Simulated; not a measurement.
# KAg4Sb2, PBEsol: a self-consistent calculation at fixed positions

Program: an electronic-structure code (development build), plane waves with its own PAW datasets. The cell is a known structure type with other elements put in, at an estimated volume. It was generated, and needn't be a real material.

## Input

Lengths are in Å, energies in eV and positions fractional. Keys for the starting density, mixing and convergence are left out.

```yaml
crystal:
  lattice:
    - [4.781821, 0.0, 0.0]
    - [-2.390911, 4.141182, 0.0]
    - [0.0, -2.760785, 8.415901]
  atoms:
    - { symbol: K, position: [0.0, 0.0, 0.0] }
    - { symbol: Ag, position: [0.14193, 0.28386, 0.42579] }
    - { symbol: Ag, position: [0.85807, 0.71614, 0.57421] }
    - { symbol: Ag, position: [0.43502, 0.87004, 0.30506] }
    - { symbol: Ag, position: [0.56498, 0.12996, 0.69494] }
    - { symbol: Sb, position: [0.25457, 0.50914, 0.76371] }
    - { symbol: Sb, position: [0.74543, 0.49086, 0.23629] }
kpoints:
  mp_grid: { grid: [5, 5, 2], shift: [0.0, 0.5, 0.5] }
magnetization:
  spin_polarized: false
scf:
  occupations: { method: fermi_dirac }
  lower_state_search: "off"
hamiltonian:
  pseudopotentials: { kind: paw }
  xc: pbesol
basis:
  ecutwfc: 420
```

## Result

- Free energy: -44421.8210 eV per cell, -6345.9744 eV per atom (its zero depends on the PAW datasets)
- Energy extrapolated to zero smearing: -44421.7793 eV per cell
- Valence electrons: 115
- k-points at the start of the run: 15
- Spin: not polarised

Electrons near each atom are the smooth valence density's integral over a sphere (radii in Å: K 1.40, Ag 1.40, Sb 1.40). The spheres may overlap, only waves up to 11 Å⁻¹ are summed, and the values aren't ionic charges.

| Atom | Electrons |
|---|---|
| K 1 | 7.88 |
| Ag 2 | 18.00 |
| Ag 3 | 18.00 |
| Ag 4 | 18.05 |
| Ag 5 | 18.05 |
| Sb 6 | 13.11 |
| Sb 7 | 13.11 |

Long-wave Fourier components of the smooth valence density, as its integral over the cell times exp(-iG·r), in electrons:

| h k l | d, Å | Re | Im |
|---|---|---|---|
| 0 0 1 | 8.416 | -33.6 | 0.00 |
| 0 0 2 | 4.208 | -20.8 | 0.00 |
| 1 0 0 | 4.087 | -3.05 | 0.00 |
| 0 1 -1 | 4.087 | -3.05 | 0.00 |
| 1 -1 0 | 4.087 | -3.05 | 0.00 |
| 1 0 -1 | 3.935 | -1.30 | 0.00 |
| 1 -1 1 | 3.935 | -1.30 | 0.00 |
| 0 1 0 | 3.935 | -1.30 | 0.00 |
| 0 1 -2 | 3.462 | -1.67 | 0.00 |
| 1 0 1 | 3.462 | -1.67 | 0.00 |
| 1 -1 -1 | 3.462 | -1.67 | 0.00 |
| 0 1 1 | 3.202 | 7.97 | 0.00 |
| 1 0 -2 | 3.202 | 7.96 | 0.00 |
| 1 -1 2 | 3.202 | 7.96 | 0.00 |

This state isn't known to be the ground state.
